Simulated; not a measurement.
# Co2TiSn, PBE: a self-consistent calculation at fixed positions

Program: an electronic-structure code (development build), plane waves with its own PAW datasets. The cell is strained, with displaced atoms. It was generated, and needn't be a real material.

## Input

Lengths are in Å, energies in eV and positions fractional. Keys for the starting density, mixing and convergence are left out.

```yaml
crystal:
  lattice:
    - [-0.006668, 3.048711, 3.096495]
    - [2.962151, 0.115208, 2.974618]
    - [3.07895, 3.043634, -0.001591]
  atoms:
    - { symbol: Co, position: [0.206617, 0.234844, 0.219313] }
    - { symbol: Co, position: [0.803626, 0.763008, 0.778312] }
    - { symbol: Ti, position: [0.451915, 0.543778, 0.633463] }
    - { symbol: Sn, position: [0.044176, 0.951486, 0.024459] }
kpoints:
  mp_grid: { grid: [5, 5, 5], shift: [0.5, 0.5, 0.5] }
magnetization:
  spin_polarized: false
scf:
  occupations: { method: fermi_dirac }
  lower_state_search: "off"
hamiltonian:
  pseudopotentials: { kind: paw }
  xc: pbe
basis:
  ecutwfc: 420
```

## Result

- Free energy: -18774.9800 eV per cell, -4693.7450 eV per atom (its zero depends on the PAW datasets)
- Energy extrapolated to zero smearing: -18774.9076 eV per cell
- Valence electrons: 60
- k-points at the start of the run: 63
- Spin: not polarised

Electrons near each atom are the smooth valence density's integral over a sphere (radii in Å: Co 1.39, Ti 1.40, Sn 1.40). The spheres may overlap, only waves up to 11 Å⁻¹ are summed, and the values aren't ionic charges.

| Atom | Electrons |
|---|---|
| Co 1 | 17.35 |
| Co 2 | 17.10 |
| Ti 3 | 11.55 |
| Sn 4 | 12.85 |

Long-wave Fourier components of the smooth valence density, as the integral over the cell of the density times exp(-iG·r), in electrons:

| h k l | d, Å | Re | Im |
|---|---|---|---|
| 1 0 0 | 3.531 | 9.28 | -5.30 |
| 0 0 1 | 3.524 | 8.74 | 4.78 |
| 1 1 1 | 3.523 | -11.4 | 5.11 |
| 0 1 0 | 3.346 | 3.22 | 4.87 |
| 1 1 0 | 3.033 | -7.85 | 1.06 |
| 0 1 1 | 3.020 | -13.2 | -5.79 |
| 1 0 1 | 2.985 | -8.58 | -6.65 |
| 1 0 -1 | 2.186 | 28.4 | 3.26 |
| 2 1 1 | 2.172 | 22.9 | -5.51 |
| 1 1 2 | 2.164 | 19.8 | -7.01 |
| 1 2 1 | 2.097 | 23.4 | -3.74 |
| 0 1 -1 | 2.085 | 28.9 | 5.09 |
| 1 -1 0 | 2.084 | 28.1 | -1.03 |
| 2 1 0 | 1.862 | -11.1 | -1.88 |

This state isn't known to be the ground state. Spin polarisation was switched off, and a magnetic state may lie much lower.
